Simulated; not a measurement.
# Te6Rb2Hf2Au2, a composed functional: a self-consistent calculation at fixed positions

Program: an electronic-structure code (development build), plane waves with its own PAW datasets. The cell is a known structure type with other elements put in, at an estimated volume, with no exact symmetry. It was generated, and needn't be a real material.

## Input

Lengths are in Å, energies in eV and positions fractional. Keys for the starting density, mixing and convergence are left out.

```yaml
crystal:
  lattice:
    - [8.94237511, 0.05312306, -0.10429818]
    - [0.02489692, 4.15316974, -0.1258858]
    - [-4.07348964, -0.32548839, 9.70470386]
  atoms:
    - { symbol: Te, position: [0.101793, 0.781613, 0.863992] }
    - { symbol: Te, position: [0.907964, 0.245554, 0.143228] }
    - { symbol: Rb, position: [0.73681, 0.252971, 0.709017] }
    - { symbol: Rb, position: [0.259423, 0.738344, 0.272878] }
    - { symbol: Te, position: [0.452976, 0.261169, 0.139737] }
    - { symbol: Te, position: [0.556135, 0.756753, 0.878341] }
    - { symbol: Hf, position: [0.689822, 0.745474, 0.160022] }
    - { symbol: Hf, position: [0.305453, 0.270229, 0.838345] }
    - { symbol: Te, position: [0.736209, 0.728049, 0.427517] }
    - { symbol: Te, position: [0.265147, 0.258815, 0.56472] }
    - { symbol: Au, position: [0.073397, 0.771144, 0.607924] }
    - { symbol: Au, position: [0.925723, 0.266949, 0.400152] }
kpoints:
  mp_grid: { grid: [3, 4, 2], shift: [0.5, 0.0, 0.0] }
magnetization:
  spin_polarized: false
scf:
  occupations: { method: fermi_dirac }
  lower_state_search: "off"
hamiltonian:
  pseudopotentials: { kind: paw }
  xc: { exchange: pbe, correlation: pbe }
basis:
  ecutwfc: 420
```

## Result

- Free energy: -106163.6990 eV per cell, -8846.9749 eV per atom (its zero depends on the PAW datasets)
- Energy extrapolated to zero smearing: -106163.6694 eV per cell
- Valence electrons: 204
- k-points at the start of the run: 14
- Spin: not polarised

Electrons near each atom are the smooth valence density's integral over a sphere (radii in Å: Te 1.40, Rb 1.40, Hf 1.40, Au 1.40). The spheres may overlap, only waves up to 11 Å⁻¹ are summed, and the values aren't ionic charges.

| Atom | Electrons |
|---|---|
| Te 1 | 14.28 |
| Te 2 | 14.25 |
| Rb 3 | 7.47 |
| Rb 4 | 7.49 |
| Te 5 | 14.29 |
| Te 6 | 14.30 |
| Hf 7 | 23.97 |
| Hf 8 | 23.90 |
| Te 9 | 14.28 |
| Te 10 | 14.21 |
| Au 11 | 17.93 |
| Au 12 | 17.96 |

Long-wave Fourier components of the smooth valence density, as its integral over the cell times exp(-iG·r), in electrons:

| h k l | d, Å | Re | Im |
|---|---|---|---|
| 0 0 1 | 9.643 | 6.84 | -1.61 |
| 1 0 0 | 8.205 | 6.82 | -0.12 |
| 1 0 -1 | 8.018 | -86.2 | -2.20 |
| 1 0 1 | 5.295 | 15.3 | 0.87 |
| 1 0 -2 | 5.146 | -3.79 | 1.08 |
| 0 0 2 | 4.822 | -12.3 | -0.74 |
| 2 0 -1 | 4.469 | -7.22 | -1.06 |
| 0 1 0 | 4.147 | -3.28 | -0.19 |
| 2 0 0 | 4.102 | -20.6 | -2.44 |
| 2 0 -2 | 4.009 | 18.2 | 1.80 |
| 0 1 -1 | 3.897 | -1.07 | -0.67 |
| 1 1 -1 | 3.742 | 21.8 | -1.48 |
| 0 1 1 | 3.728 | 4.39 | 6.20 |
| 1 -1 0 | 3.721 | 34.2 | -0.26 |

This state isn't known to be the ground state.
